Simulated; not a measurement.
# TiF6Sc, revPBE with spin-orbit coupling: a self-consistent calculation at fixed positions

Program: an electronic-structure code (development build), plane waves with its own PAW datasets. The cell is a known structure type with other elements put in, then strained and with its atoms displaced. It was generated, and needn't be a real material.

## Input

Lengths are in Å, energies in eV and positions fractional. Keys for the starting density, mixing and convergence are left out.

```yaml
crystal:
  lattice:
    - [-0.006544, 4.090544, 4.106197]
    - [4.15466, 0.014508, 4.085144]
    - [4.217078, 4.13191, -0.047909]
  atoms:
    - { symbol: Ti, position: [0.490995, 0.504277, 0.529225], spin: 1, spin_axis: [-0.00113, 0.70575, 0.70846] }
    - { symbol: F, position: [0.283454, 0.256725, 0.739849] }
    - { symbol: F, position: [0.752411, 0.80073, 0.242645] }
    - { symbol: F, position: [0.727876, 0.249938, 0.207667] }
    - { symbol: F, position: [0.214897, 0.791999, 0.781541] }
    - { symbol: F, position: [0.298833, 0.730376, 0.225449] }
    - { symbol: F, position: [0.788932, 0.215564, 0.741234] }
    - { symbol: Sc, position: [0.066501, 0.990835, 0.995642] }
kpoints:
  mp_grid: { grid: [4, 4, 4], shift: [0.0, 0.5, 0.5] }
magnetization:
  noncollinear: true
  spin_orbit: true
scf:
  occupations: { method: fermi_dirac }
hamiltonian:
  pseudopotentials: { kind: paw_fr }
  xc: revpbe
basis:
  ecutwfc: 420
```

## Result

- Free energy: -9511.1622 eV per cell, -1188.8953 eV per atom (its zero depends on the PAW datasets)
- Energy extrapolated to zero smearing: -9511.1120 eV per cell
- Valence electrons: 65
- k-points at the start of the run: 64
- Spin: spinor wavefunctions
- Total spin moment of the cell: about (0.0, 0.7, 0.7) μB

Electrons near each atom are the smooth valence density's integral over a sphere (radii in Å: Ti 1.40, F 0.96, Sc 1.40). The spheres may overlap, only waves up to 11 Å⁻¹ are summed, and the values aren't ionic charges. The spin moments are the program's own, under a smooth weight round each atom that overlaps its neighbours', so an atom can show some of a neighbour's spin and they needn't add up to the total.

| Atom | Electrons | Spin moment (x, y, z), μB |
|---|---|---|
| Ti 1 | 10.72 | 0.00, 0.59, 0.59 |
| F 2 | 6.77 | 0.00, 0.04, 0.04 |
| F 3 | 6.69 | 0.00, 0.00, 0.00 |
| F 4 | 6.69 | 0.00, 0.00, 0.00 |
| F 5 | 6.80 | 0.00, 0.02, 0.02 |
| F 6 | 6.76 | 0.00, 0.02, 0.02 |
| F 7 | 6.69 | 0.00, 0.02, 0.02 |
| Sc 8 | 10.56 | 0.00, 0.00, 0.00 |

Long-wave Fourier components of the smooth valence density, as its integral over the cell times exp(-iG·r), in electrons:

| h k l | d, Å | Re | Im |
|---|---|---|---|
| 0 0 1 | 4.835 | 2.72 | 1.93 |
| 1 0 0 | 4.771 | -2.74 | -3.22 |
| 1 1 1 | 4.761 | 3.13 | -1.02 |
| 0 1 0 | 4.740 | 3.07 | 0.23 |
| 0 1 1 | 4.188 | 28.7 | 1.86 |
| 1 1 0 | 4.119 | 28.6 | 0.50 |
| 1 0 1 | 4.104 | 27.6 | 0.05 |
| 1 0 -1 | 2.961 | 1.39 | -4.72 |
| 1 1 2 | 2.951 | 3.14 | -8.44 |
| 0 1 -1 | 2.917 | 2.48 | 1.37 |
| 1 2 1 | 2.913 | 3.94 | 3.73 |
| 1 -1 0 | 2.912 | 2.89 | -0.14 |
| 2 1 1 | 2.898 | 0.84 | 4.49 |
| 0 1 2 | 2.540 | -7.05 | 3.69 |

This state isn't known to be the ground state.
